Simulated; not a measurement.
# Os2P4, HSE06: a self-consistent calculation at fixed positions

Program: an electronic-structure code (development build), plane waves with its own PAW datasets. The cell matches entry 4340965 of the Crystallography Open Database, at 1.043 times its volume per atom.

## Input

Lengths are in Å, energies in eV and positions fractional. Keys for the starting density, mixing and convergence are left out.

```yaml
crystal:
  lattice:
    - [5.15675088, 0.0, 0.0]
    - [0.0, 5.95739977, 0.0]
    - [0.0, 0.0, 2.9454832]
  atoms:
    - { symbol: Os, position: [0.0, 0.0, 0.0], spin: 2.0 }
    - { symbol: Os, position: [0.5, 0.5, 0.5], spin: 2.0 }
    - { symbol: P, position: [0.1614, 0.3725, 0.0] }
    - { symbol: P, position: [0.8386, 0.6275, 0.0] }
    - { symbol: P, position: [0.6614, 0.1275, 0.5] }
    - { symbol: P, position: [0.3386, 0.8725, 0.5] }
kpoints:
  mp_grid: { grid: [2, 2, 4], shift: [0, 0, 0] }
magnetization:
  spin_polarized: true
scf:
  occupations: { method: fermi_dirac }
hamiltonian:
  pseudopotentials: { kind: paw }
  xc: hse06
basis:
  ecutwfc: 420
```

## Result

The hybrid ran on the mesh above. Its free energy and density were then corrected to a 4×3×6 mesh, by adding the change that a PBE run showed between the two meshes.

- Free energy: -25800.3300 eV per cell, -4300.0550 eV per atom (its zero depends on the PAW datasets)
- Valence electrons: 52
- k-points at the start of the run: 12
- Spin: collinear, with every site's spin moment under 0.01 μB

Electrons near each atom are the smooth valence density's integral over a sphere (radii in Å: Os 1.40, P 1.39). The spheres may overlap, only waves up to 11 Å⁻¹ are summed, and the values aren't ionic charges.

| Atom | Electrons |
|---|---|
| Os 1 | 15.27 |
| Os 2 | 15.27 |
| P 3 | 4.96 |
| P 4 | 4.96 |
| P 5 | 4.96 |
| P 6 | 4.96 |

Long-wave Fourier components of the smooth valence density, as its integral over the cell times exp(-iG·r), in electrons:

| h k l | d, Å | Re | Im |
|---|---|---|---|
| 1 1 0 | 3.899 | 18.7 | 0.00 |
| 1 -1 0 | 3.899 | 18.7 | 0.00 |
| 0 2 0 | 2.979 | 17.6 | 0.00 |
| 0 1 1 | 2.640 | 12.3 | 0.00 |
| 0 1 -1 | 2.640 | 12.3 | 0.00 |
| 1 2 0 | 2.579 | 3.72 | 0.00 |
| 1 -2 0 | 2.579 | -3.72 | 0.00 |
| 2 0 0 | 2.578 | 13.1 | 0.00 |
| 1 0 1 | 2.558 | 17.7 | 0.00 |
| 1 0 -1 | 2.558 | 17.7 | 0.00 |
| 2 1 0 | 2.366 | -2.21 | 0.00 |
| 2 -1 0 | 2.366 | 2.21 | 0.00 |
| 1 1 1 | 2.350 | -2.00 | 0.00 |
| 1 1 -1 | 2.350 | -2.00 | 0.00 |

This state isn't known to be the ground state.
